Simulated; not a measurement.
# CrF6K2Na, a composed functional: a self-consistent calculation at fixed positions

Program: an electronic-structure code (development build), plane waves with its own PAW datasets. The cell is a slab in vacuum. It was generated, and needn't be a real material.

## Input

Lengths are in Å, energies in eV and positions fractional. Keys for the starting density, mixing and convergence are left out.

```yaml
crystal:
  lattice:
    - [5.958109, 0.0, 0.0]
    - [3.049636, -5.167146, 0.0]
    - [0.0, 0.0, 14.525147]
  atoms:
    - { symbol: Cr, position: [0.185877, 0.223734, 0.20049] }
    - { symbol: F, position: [0.52012, 0.059164, 0.271611] }
    - { symbol: F, position: [0.047292, 0.510448, 0.270457] }
    - { symbol: F, position: [0.884473, 0.377767, 0.131512] }
    - { symbol: F, position: [0.363919, 0.911147, 0.125919] }
    - { symbol: F, position: [0.341911, 0.367679, 0.124238] }
    - { symbol: F, position: [0.039509, 0.055043, 0.270207] }
    - { symbol: K, position: [0.538176, 0.530654, 0.276517] }
    - { symbol: K, position: [0.866963, 0.87039, 0.113827] }
    - { symbol: Na, position: [0.535196, 0.52509, 0.033467] }
kpoints:
  mp_grid: { grid: [4, 4, 1], shift: [0.5, 0.5, 0.0] }
magnetization:
  spin_polarized: false
scf:
  occupations: { method: fermi_dirac }
  lower_state_search: "off"
hamiltonian:
  pseudopotentials: { kind: paw }
  xc: { exchange: b88, correlation: pbe }
basis:
  ecutwfc: 420
```

## Result

- Free energy: -12823.3730 eV per cell, -1282.3373 eV per atom (its zero depends on the PAW datasets)
- Energy extrapolated to zero smearing: -12823.1531 eV per cell
- Valence electrons: 83
- k-points at the start of the run: 8
- Spin: not polarised

Electrons near each atom are the smooth valence density's integral over a sphere (radii in Å: Cr 1.40, F 0.96, K 1.40, Na 1.40). The spheres may overlap, only waves up to 11 Å⁻¹ are summed, and the values aren't ionic charges.

| Atom | Electrons |
|---|---|
| Cr 1 | 14.54 |
| F 2 | 6.67 |
| F 3 | 6.72 |
| F 4 | 6.75 |
| F 5 | 6.71 |
| F 6 | 6.73 |
| F 7 | 6.68 |
| K 8 | 7.80 |
| K 9 | 7.80 |
| Na 10 | 8.23 |

Long-wave Fourier components of the smooth valence density, as its integral over the cell times exp(-iG·r), in electrons:

| h k l | d, Å | Re | Im |
|---|---|---|---|
| 0 0 1 | 14.525 | 29.5 | -64.9 |
| 0 0 2 | 7.263 | -29.7 | -31.2 |
| 1 1 0 | 5.192 | -6.62 | -9.98 |
| 0 1 0 | 5.167 | -5.46 | -14.1 |
| 1 0 0 | 5.131 | -1.93 | -11.1 |
| 1 1 1 | 4.889 | -6.76 | 6.75 |
| 1 1 -1 | 4.889 | 9.14 | -14.3 |
| 0 1 1 | 4.868 | -19.7 | -2.07 |
| 0 1 -1 | 4.868 | 8.95 | -2.48 |
| 0 0 3 | 4.842 | -10.4 | 7.31 |
| 1 0 1 | 4.838 | -15.9 | -5.35 |
| 1 0 -1 | 4.838 | 7.18 | 1.02 |
| 1 1 2 | 4.224 | 9.82 | 10.9 |
| 1 1 -2 | 4.224 | 18.4 | -1.60 |

This state isn't known to be the ground state.
